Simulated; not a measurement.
# Bi2Mg2Ba, a composed functional: a self-consistent calculation at fixed positions

Program: an electronic-structure code (development build), plane waves with its own PAW datasets. The cell is a slab in vacuum. It was generated, and needn't be a real material.

## Input

Lengths are in Å, energies in eV and positions fractional. Keys for the starting density, mixing and convergence are left out.

```yaml
crystal:
  lattice:
    - [8.429557, 0.0, 0.0]
    - [-0.116041, 4.690047, 0.0]
    - [0.0, 0.0, 20.01683137]
  atoms:
    - { symbol: Bi, position: [0.254139, 0.419917, 0.44018375] }
    - { symbol: Bi, position: [0.751511, 0.915438, 0.50163606] }
    - { symbol: Mg, position: [0.623788, 0.416783, 0.42464263] }
    - { symbol: Mg, position: [0.377905, 0.918284, 0.50142358] }
    - { symbol: Ba, position: [0.989986, 0.409801, 0.57535737] }
kpoints:
  mp_grid: { grid: [2, 4, 1], shift: [0.5, 0.5, 0.0] }
magnetization:
  spin_polarized: false
scf:
  occupations: { method: fermi_dirac }
  lower_state_search: "off"
hamiltonian:
  pseudopotentials: { kind: paw }
  xc: { exchange: r2scan, correlation: pbe }
efield:
  axis: 3
  dipole_correction: true
basis:
  ecutwfc: 500
```

## Result

- Free energy: -34635.3190 eV per cell, -6927.0638 eV per atom (its zero depends on the PAW datasets)
- Energy extrapolated to zero smearing: -34635.3148 eV per cell
- Valence electrons: 60
- k-points at the start of the run: 4
- Spin: not polarised

Electrons near each atom are the smooth valence density's integral over a sphere (radii in Å: Bi 1.40, Mg 1.40, Ba 1.40). The spheres may overlap, only waves up to 11 Å⁻¹ are summed, and the values aren't ionic charges.

| Atom | Electrons |
|---|---|
| Bi 1 | 12.90 |
| Bi 2 | 12.94 |
| Mg 3 | 8.65 |
| Mg 4 | 8.78 |
| Ba 5 | 7.35 |

Long-wave Fourier components of the smooth valence density, as the integral over the cell of the density times exp(-iG·r), in electrons:

| h k l | d, Å | Re | Im |
|---|---|---|---|
| 0 0 1 | 20.017 | -55.9 | -5.39 |
| 0 0 2 | 10.008 | 45.0 | 9.79 |
| 1 0 0 | 8.427 | -5.35 | 0.55 |
| 1 0 1 | 7.767 | 2.98 | 5.76 |
| 1 0 -1 | 7.767 | 8.06 | -7.26 |
| 0 0 3 | 6.672 | -30.6 | -12.4 |
| 1 0 2 | 6.446 | -1.34 | -9.80 |
| 1 0 -2 | 6.446 | -10.4 | 12.4 |
| 1 0 3 | 5.231 | 0.38 | 10.6 |
| 1 0 -3 | 5.231 | 11.7 | -14.5 |
| 0 0 4 | 5.004 | 16.6 | 12.8 |
| 0 1 0 | 4.690 | -5.00 | -2.90 |
| 0 1 1 | 4.566 | 0.48 | 6.38 |
| 0 1 -1 | 4.566 | 5.43 | -2.96 |

This state isn't known to be the ground state.
